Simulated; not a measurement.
# Sr4Zn2S8, PBEsol: a self-consistent calculation at fixed positions

Program: an electronic-structure code (development build), plane waves with its own PAW datasets. The cell is a known structure type with other elements put in, at an estimated volume, with no exact symmetry. It was generated, and needn't be a real material.

## Input

Lengths are in Å, energies in eV and positions fractional. Keys for the starting density, mixing and convergence are left out.

```yaml
crystal:
  lattice:
    - [0.10137373, 5.54930511, 5.55099456]
    - [5.59931929, 0.03532777, 5.61704052]
    - [5.58654971, 5.6025815, 0.04809735]
  atoms:
    - { symbol: Sr, position: [0.637411, 0.619159, 0.620031] }
    - { symbol: Sr, position: [0.119764, 0.63792, 0.619953] }
    - { symbol: Sr, position: [0.614701, 0.645314, 0.12959] }
    - { symbol: Sr, position: [0.622676, 0.121136, 0.642167] }
    - { symbol: Zn, position: [0.996483, 0.016041, 0.997509] }
    - { symbol: Zn, position: [0.247727, 0.247764, 0.237671] }
    - { symbol: S, position: [0.377668, 0.374359, 0.374209] }
    - { symbol: S, position: [0.388493, 0.866246, 0.865627] }
    - { symbol: S, position: [0.37436, 0.381428, 0.864255] }
    - { symbol: S, position: [0.846689, 0.391761, 0.868191] }
    - { symbol: S, position: [0.877077, 0.37583, 0.37561] }
    - { symbol: S, position: [0.869956, 0.877019, 0.882359] }
    - { symbol: S, position: [0.375066, 0.868129, 0.369475] }
    - { symbol: S, position: [0.874739, 0.868408, 0.370578] }
kpoints:
  mp_grid: { grid: [3, 3, 3], shift: [0.0, 0.5, 0.0] }
magnetization:
  spin_polarized: false
scf:
  occupations: { method: fermi_dirac }
  lower_state_search: "off"
hamiltonian:
  pseudopotentials: { kind: paw }
  xc: pbesol
basis:
  ecutwfc: 420
```

## Result

- Free energy: -27621.9714 eV per cell, -1972.9980 eV per atom (its zero depends on the PAW datasets)
- Energy extrapolated to zero smearing: -27621.7347 eV per cell
- Valence electrons: 112
- k-points at the start of the run: 14
- Spin: not polarised

Electrons near each atom are the smooth valence density's integral over a sphere (radii in Å: Sr 1.40, Zn 1.40, S 1.32). The spheres may overlap, only waves up to 11 Å⁻¹ are summed, and the values aren't ionic charges.

| Atom | Electrons |
|---|---|
| Sr 1 | 8.31 |
| Sr 2 | 8.24 |
| Sr 3 | 8.28 |
| Sr 4 | 8.24 |
| Zn 5 | 11.13 |
| Zn 6 | 11.17 |
| S 7 | 5.18 |
| S 8 | 5.28 |
| S 9 | 5.30 |
| S 10 | 5.28 |
| S 11 | 5.28 |
| S 12 | 5.29 |
| S 13 | 5.33 |
| S 14 | 5.26 |

Long-wave Fourier components of the smooth valence density, as its integral over the cell times exp(-iG·r), in electrons:

| h k l | d, Å | Re | Im |
|---|---|---|---|
| 1 1 1 | 6.484 | -2.18 | 0.24 |
| 0 1 0 | 6.429 | -0.28 | 1.58 |
| 0 0 1 | 6.409 | 0.16 | 1.04 |
| 1 0 0 | 6.327 | -1.32 | 1.96 |
| 1 1 0 | 5.559 | -0.49 | -1.14 |
| 1 0 1 | 5.558 | -2.61 | -0.66 |
| 0 1 1 | 5.541 | 2.24 | -1.96 |
| 1 2 1 | 3.965 | 18.5 | -1.97 |
| 1 1 2 | 3.956 | 18.6 | 1.71 |
| 0 1 -1 | 3.937 | 18.8 | -1.56 |
| 2 1 1 | 3.924 | 18.6 | 2.91 |
| 1 -1 0 | 3.893 | 18.7 | 0.78 |
| 1 0 -1 | 3.885 | 18.6 | 0.48 |
| 1 2 2 | 3.376 | 16.1 | -17.8 |

This state isn't known to be the ground state.
